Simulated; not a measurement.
# N2Cl2W, r2SCAN: a self-consistent calculation at fixed positions

Program: an electronic-structure code (development build), plane waves with its own PAW datasets. The cell is a crystal's, with a point defect. It was generated, and needn't be a real material.

## Input

Lengths are in Å, energies in eV and positions fractional. Keys for the starting density, mixing and convergence are left out.

```yaml
crystal:
  lattice:
    - [3.985583, 0.019385, -4.019046]
    - [0.016665, 4.044265, -0.002719]
    - [4.008907, 0.013946, 4.042369]
  atoms:
    - { symbol: "N", position: [0.024872, 0.994221, 0.002664] }
    - { symbol: "N", position: [0.496053, 0.999505, 0.501023] }
    - { symbol: Cl, position: [0.982621, 0.486612, 0.490796] }
    - { symbol: Cl, position: [0.499997, 0.500387, 0.996825] }
    - { symbol: W, position: [0.827822, 0.988124, 0.642071] }
kpoints:
  mp_grid: { grid: [3, 5, 3], shift: [0.5, 0.0, 0.5] }
magnetization:
  spin_polarized: false
scf:
  occupations: { method: fermi_dirac }
  lower_state_search: "off"
hamiltonian:
  pseudopotentials: { kind: paw }
  xc: r2scan
basis:
  ecutwfc: 500
```

## Result

- Free energy: -13325.1418 eV per cell, -2665.0284 eV per atom (its zero depends on the PAW datasets)
- Energy extrapolated to zero smearing: -13325.0177 eV per cell
- Valence electrons: 38
- k-points at the start of the run: 23
- Spin: not polarised

Electrons near each atom are the smooth valence density's integral over a sphere (radii in Å: N 1.02, Cl 1.28, W 1.40). The spheres may overlap, only waves up to 11 Å⁻¹ are summed, and the values aren't ionic charges.

| Atom | Electrons |
|---|---|
| N 1 | 4.18 |
| N 2 | 4.36 |
| Cl 3 | 6.29 |
| Cl 4 | 5.96 |
| W 5 | 12.10 |

Long-wave Fourier components of the smooth valence density, as its integral over the cell times exp(-iG·r), in electrons:

| h k l | d, Å | Re | Im |
|---|---|---|---|
| 0 0 1 | 5.693 | -6.81 | 8.39 |
| 1 0 0 | 5.660 | 4.83 | 9.60 |
| 0 1 0 | 4.044 | 7.74 | 0.46 |
| 1 0 -1 | 4.031 | 2.12 | -9.13 |
| 1 0 1 | 3.997 | -10.4 | -3.22 |
| 0 1 1 | 3.305 | -5.52 | 6.34 |
| 1 1 0 | 3.301 | 3.18 | 5.98 |
| 0 1 -1 | 3.289 | -4.56 | -6.15 |
| 1 -1 0 | 3.280 | 4.09 | 5.84 |
| 1 1 -1 | 2.857 | 15.8 | -5.91 |
| 1 1 1 | 2.855 | 5.81 | -1.31 |
| 1 -1 -1 | 2.853 | 14.9 | -7.08 |
| 0 0 2 | 2.846 | 11.1 | -6.38 |
| 1 -1 1 | 2.831 | 5.60 | -1.06 |

This state isn't known to be the ground state.
